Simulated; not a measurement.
# SrGaHSn, PBE: a self-consistent calculation at fixed positions

Program: an electronic-structure code (development build), plane waves with its own PAW datasets. The cell is a known structure type with other elements put in, then strained and with its atoms displaced. It was generated, and needn't be a real material.

## Input

Lengths are in Å, energies in eV and positions fractional. Keys for the starting density, mixing and convergence are left out.

```yaml
crystal:
  lattice:
    - [4.426687, -0.035652, 0.028052]
    - [-2.244219, 3.821479, -0.016855]
    - [0.032599, -0.003796, 4.985166]
  atoms:
    - { symbol: Sr, position: [0.992995, 0.988235, 0.003687] }
    - { symbol: Ga, position: [0.660557, 0.328372, 0.547494] }
    - { symbol: H, position: [0.667273, 0.330517, 0.881648] }
    - { symbol: Sn, position: [0.333135, 0.668847, 0.438209] }
kpoints:
  mp_grid: { grid: [5, 5, 4], shift: [0.5, 0.0, 0.0] }
magnetization:
  spin_polarized: false
scf:
  occupations: { method: fermi_dirac, width: 0.0106 }
  lower_state_search: "off"
hamiltonian:
  pseudopotentials: { kind: paw }
  xc: pbe
basis:
  ecutwfc: 420
```

## Result

- Free energy: -13368.9558 eV per cell, -3342.2389 eV per atom (its zero depends on the PAW datasets)
- Energy extrapolated to zero smearing: -13368.9558 eV per cell
- Valence electrons: 38
- k-points at the start of the run: 51
- Spin: not polarised

Electrons near each atom are the smooth valence density's integral over a sphere (radii in Å: Sr 1.40, Ga 1.40, H 0.66, Sn 1.40). The spheres may overlap, only waves up to 11 Å⁻¹ are summed, and the values aren't ionic charges.

| Atom | Electrons |
|---|---|
| Sr 1 | 8.04 |
| Ga 2 | 12.28 |
| H 3 | 0.68 |
| Sn 4 | 12.48 |

Long-wave Fourier components of the smooth valence density, as its integral over the cell times exp(-iG·r), in electrons:

| h k l | d, Å | Re | Im |
|---|---|---|---|
| 0 0 1 | 4.985 | -13.2 | -0.57 |
| 1 -1 0 | 3.853 | -4.68 | -1.26 |
| 0 1 0 | 3.803 | -4.22 | -0.66 |
| 1 0 0 | 3.799 | -4.93 | 1.06 |
| 1 -1 1 | 3.066 | 18.2 | 0.38 |
| 1 0 1 | 3.037 | 7.43 | -0.33 |
| 1 -1 -1 | 3.031 | 7.13 | 0.54 |
| 0 1 -1 | 3.026 | 6.66 | 1.01 |
| 0 1 1 | 3.022 | 17.7 | 0.86 |
| 1 0 -1 | 3.006 | 18.1 | 0.06 |
| 0 0 2 | 2.492 | 15.2 | 0.62 |
| 1 -2 0 | 2.216 | 16.8 | -0.33 |
| 2 -1 0 | 2.213 | 16.8 | 0.46 |
| 1 1 0 | 2.185 | 16.5 | 0.78 |

This state isn't known to be the ground state.
